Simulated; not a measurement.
# Cr3Al12, r2SCAN +U: a self-consistent calculation at fixed positions

Program: an electronic-structure code (development build), plane waves with its own PAW datasets. The cell matches entry 1548892 of the Crystallography Open Database, at 1.036 times its volume per atom.

## Input

Lengths are in Å, energies in eV and positions fractional. Keys for the starting density, mixing and convergence are left out.

```yaml
crystal:
  lattice:
    - [5.217791, 0.0, 0.0]
    - [2.608896, -8.80845, 0.0]
    - [0.929569, 0.0, -5.0863]
  atoms:
    - { symbol: Cr, position: [0.28855, 0.2735, 0.1911] }
    - { symbol: Cr, position: [0.56205, 0.7265, 0.1911] }
    - { symbol: Al, position: [0.2655, 0.0, 0.0048] }
    - { symbol: Cr, position: [0.7728, 0.0, 0.8505] }
    - { symbol: Al, position: [0.6177, 0.0, 0.3647] }
    - { symbol: Al, position: [0.8149, 0.2366, 0.0771] }
    - { symbol: Al, position: [0.0515, 0.7634, 0.0771] }
    - { symbol: Al, position: [0.4526, 0.2454, 0.6757] }
    - { symbol: Al, position: [0.698, 0.7546, 0.6757] }
    - { symbol: Al, position: [0.0236, 0.153, 0.5442] }
    - { symbol: Al, position: [0.1766, 0.847, 0.5442] }
    - { symbol: Al, position: [0.8379, 0.4672, 0.4379] }
    - { symbol: Al, position: [0.3051, 0.5328, 0.4379] }
    - { symbol: Al, position: [0.9929, 0.4924, 0.924] }
    - { symbol: Al, position: [0.4853, 0.5076, 0.924] }
kpoints:
  mp_grid: { grid: [4, 2, 4], shift: [0.0, 0.5, 0.0] }
magnetization:
  spin_polarized: false
scf:
  occupations: { method: fermi_dirac }
  lower_state_search: "off"
hamiltonian:
  pseudopotentials: { kind: paw }
  xc: r2scan
  hubbard:
    projectors: all-electron-ortho-atomic
    sites: [{ species: Cr, l: d, u_eff: 1.16 }]
basis:
  ecutwfc: 500
```

## Result

- Free energy: -16629.9418 eV per cell, -1108.6628 eV per atom (its zero depends on the PAW datasets)
- Energy extrapolated to zero smearing: -16629.8464 eV per cell
- Valence electrons: 78
- k-points at the start of the run: 16
- Spin: not polarised

Electrons near each atom are the smooth valence density's integral over a sphere (radii in Å: Cr 1.40, Al 1.40). The spheres may overlap, only waves up to 11 Å⁻¹ are summed, and the values aren't ionic charges.

| Atom | Electrons |
|---|---|
| Cr 1 | 13.49 |
| Cr 2 | 13.49 |
| Al 3 | 2.14 |
| Cr 4 | 13.62 |
| Al 5 | 2.16 |
| Al 6 | 2.21 |
| Al 7 | 2.21 |
| Al 8 | 2.17 |
| Al 9 | 2.17 |
| Al 10 | 2.27 |
| Al 11 | 2.27 |
| Al 12 | 2.21 |
| Al 13 | 2.21 |
| Al 14 | 2.29 |
| Al 15 | 2.29 |

Eigenvalues of the Hubbard occupation matrices (for one spin):

- Cr 1 3d: 0.47 0.53 0.54 0.59 0.65
- Cr 2 3d: 0.47 0.53 0.54 0.59 0.65
- Cr 4 3d: 0.47 0.50 0.51 0.64 0.68

Long-wave Fourier components of the smooth valence density, as its integral over the cell times exp(-iG·r), in electrons:

| h k l | d, Å | Re | Im |
|---|---|---|---|
| 0 1 0 | 8.809 | 7.94 | 0.00 |
| 0 0 1 | 5.086 | 14.5 | -11.5 |
| 1 0 0 | 4.928 | -10.8 | 4.39 |
| 1 1 0 | 4.928 | -10.8 | 4.39 |
| 0 1 1 | 4.405 | 4.71 | 11.6 |
| 0 1 -1 | 4.405 | 4.71 | -11.6 |
| 0 2 0 | 4.404 | -8.81 | 0.00 |
| 1 0 1 | 3.891 | -17.3 | 16.1 |
| 1 1 1 | 3.891 | -17.3 | 16.1 |
| 1 2 0 | 3.865 | 16.9 | 17.9 |
| 1 -1 0 | 3.865 | 16.9 | 17.9 |
| 0 2 1 | 3.329 | -0.83 | 25.0 |
| 0 2 -1 | 3.329 | -0.83 | -25.0 |
| 1 2 1 | 3.300 | 5.47 | -3.75 |

This state isn't known to be the ground state.
